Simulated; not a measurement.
# Ti2O4, a composed functional: a self-consistent calculation at fixed positions

Program: an electronic-structure code (development build), plane waves with its own PAW datasets. The cell is strained, with displaced atoms. It was generated, and needn't be a real material.

## Input

Lengths are in Å, energies in eV and positions fractional. Keys for the starting density, mixing and convergence are left out.

```yaml
crystal:
  lattice:
    - [-1.85056683, 1.69712839, 4.88158627]
    - [2.01304916, -2.04894615, 5.08600839]
    - [1.86166639, 2.0600457, -5.0214255]
  atoms:
    - { symbol: Ti, position: [0.00130938, 0.99468123, 0.99588809], spin: 1.0 }
    - { symbol: Ti, position: [0.75617663, 0.24862905, 0.5088209], spin: 1.0 }
    - { symbol: O, position: [0.16907245, 0.18092118, 0.00373392], spin: 0.0 }
    - { symbol: O, position: [0.9291501, 0.41920292, 0.49548097], spin: 0.0 }
    - { symbol: O, position: [0.57526043, 0.0711694, 0.50984064], spin: 0.0 }
    - { symbol: O, position: [0.82125387, 0.82913156, 0.01160795], spin: 0.0 }
kpoints:
  mp_grid: { grid: [3, 3, 4], shift: [0, 0, 0] }
magnetization:
  spin_polarized: true
scf:
  occupations: { method: fermi_dirac, width: 0.0262 }
hamiltonian:
  pseudopotentials: { kind: paw }
  xc: { preset: r2scan0, exx: 0.321 }
basis:
  ecutwfc: 500
```

## Result

The hybrid ran on the mesh above. Its free energy and density were then corrected to a 5×5×7 mesh, by adding the change that an r2SCAN run showed between the two meshes.

- Free energy: -7284.2988 eV per cell, -1214.0498 eV per atom (its zero depends on the PAW datasets)
- Valence electrons: 48
- k-points at the start of the run: 19
- Spin: collinear, with every site's spin moment under 0.01 μB

Electrons near each atom are the smooth valence density's integral over a sphere (radii in Å: Ti 1.40, O 0.95). The spheres may overlap, only waves up to 11 Å⁻¹ are summed, and the values aren't ionic charges.

| Atom | Electrons |
|---|---|
| Ti 1 | 12.28 |
| Ti 2 | 12.11 |
| O 3 | 5.94 |
| O 4 | 5.87 |
| O 5 | 5.91 |
| O 6 | 5.86 |

Long-wave Fourier components of the smooth valence density, as its integral over the cell times exp(-iG·r), in electrons:

| h k l | d, Å | Re | Im |
|---|---|---|---|
| 1 1 -1 | 4.972 | 0.26 | -0.30 |
| 0 1 0 | 3.650 | 12.8 | -12.5 |
| 0 1 -1 | 3.596 | 11.6 | 12.3 |
| 1 0 -1 | 3.569 | 12.4 | -11.8 |
| 1 0 0 | 3.428 | 12.6 | 12.1 |
| 0 0 1 | 2.704 | 0.01 | 0.20 |
| 1 -1 0 | 2.684 | 0.00 | 0.90 |
| 1 2 -2 | 2.578 | -1.94 | 1.33 |
| 1 2 -1 | 2.561 | -1.59 | -1.78 |
| 2 2 -2 | 2.486 | 8.14 | -0.01 |
| 2 1 -2 | 2.478 | -1.71 | -2.87 |
| 0 2 -1 | 2.439 | 2.30 | 0.38 |
| 1 1 -2 | 2.405 | 1.84 | -0.40 |
| 2 1 -1 | 2.398 | -1.99 | 1.08 |

This state isn't known to be the ground state. A hybrid can settle in a wrong state on a partly filled d or f shell, so these values are doubtful.
